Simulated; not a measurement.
# Ga3ZnF6, Hartree-Fock: a self-consistent calculation at fixed positions

Program: an electronic-structure code (development build), plane waves with its own PAW datasets. The cell is a known structure type with other elements put in, at an estimated volume. It was generated, and needn't be a real material.

## Input

Lengths are in Å, energies in eV and positions fractional. Keys for the starting density, mixing and convergence are left out.

```yaml
crystal:
  lattice:
    - [0.0, 3.813582, 3.813582]
    - [3.813582, 0.0, 3.813582]
    - [3.813582, 3.813582, 0.0]
  atoms:
    - { symbol: Ga, position: [0.25, 0.25, 0.25] }
    - { symbol: Ga, position: [0.75, 0.75, 0.75] }
    - { symbol: Ga, position: [0.0, 0.0, 0.0] }
    - { symbol: Zn, position: [0.5, 0.5, 0.5] }
    - { symbol: F, position: [0.7098, 0.2902, 0.2902] }
    - { symbol: F, position: [0.2902, 0.7098, 0.2902] }
    - { symbol: F, position: [0.2902, 0.7098, 0.7098] }
    - { symbol: F, position: [0.7098, 0.2902, 0.7098] }
    - { symbol: F, position: [0.2902, 0.2902, 0.7098] }
    - { symbol: F, position: [0.7098, 0.7098, 0.2902] }
kpoints:
  mp_grid: { grid: [2, 2, 2], shift: [0, 0, 0] }
magnetization:
  spin_polarized: false
scf:
  occupations: { method: fermi_dirac, width: 0.0561 }
hamiltonian:
  pseudopotentials: { kind: paw }
  xc: hf
basis:
  ecutwfc: 420
```

## Result

The hybrid ran on the mesh above. Its free energy and density were then corrected to a 4×4×4 mesh, by adding the change that a PBE run showed between the two meshes.

- Free energy: -19299.2735 eV per cell, -1929.9274 eV per atom (its zero depends on the PAW datasets)
- Valence electrons: 93
- k-points at the start of the run: 3
- Spin: not polarised

Electrons near each atom are the smooth valence density's integral over a sphere (radii in Å: Ga 1.40, Zn 1.40, F 0.96). The spheres may overlap, only waves up to 11 Å⁻¹ are summed, and the values aren't ionic charges.

| Atom | Electrons |
|---|---|
| Ga 1 | 11.48 |
| Ga 2 | 11.48 |
| Ga 3 | 11.61 |
| Zn 4 | 19.21 |
| F 5 | 7.05 |
| F 6 | 7.05 |
| F 7 | 7.05 |
| F 8 | 7.05 |
| F 9 | 7.05 |
| F 10 | 7.05 |

Long-wave Fourier components of the smooth valence density, as its integral over the cell times exp(-iG·r), in electrons:

| h k l | d, Å | Re | Im |
|---|---|---|---|
| 0 0 1 | 4.404 | -8.93 | 0.00 |
| 0 1 0 | 4.404 | -8.93 | 0.00 |
| 1 0 0 | 4.404 | -8.93 | 0.00 |
| 1 1 1 | 4.404 | -8.93 | 0.00 |
| 0 1 1 | 3.814 | 13.1 | 0.00 |
| 1 0 1 | 3.814 | 13.1 | 0.00 |
| 1 1 0 | 3.814 | 13.1 | 0.00 |
| 1 2 1 | 2.697 | 25.8 | 0.00 |
| 2 1 1 | 2.697 | 25.8 | 0.00 |
| 0 1 -1 | 2.697 | 25.8 | 0.00 |
| 1 0 -1 | 2.697 | 25.8 | 0.00 |
| 1 1 2 | 2.697 | 25.8 | 0.00 |
| 1 -1 0 | 2.697 | 25.8 | 0.00 |
| 1 1 -1 | 2.300 | 2.21 | 0.00 |

This state isn't known to be the ground state.
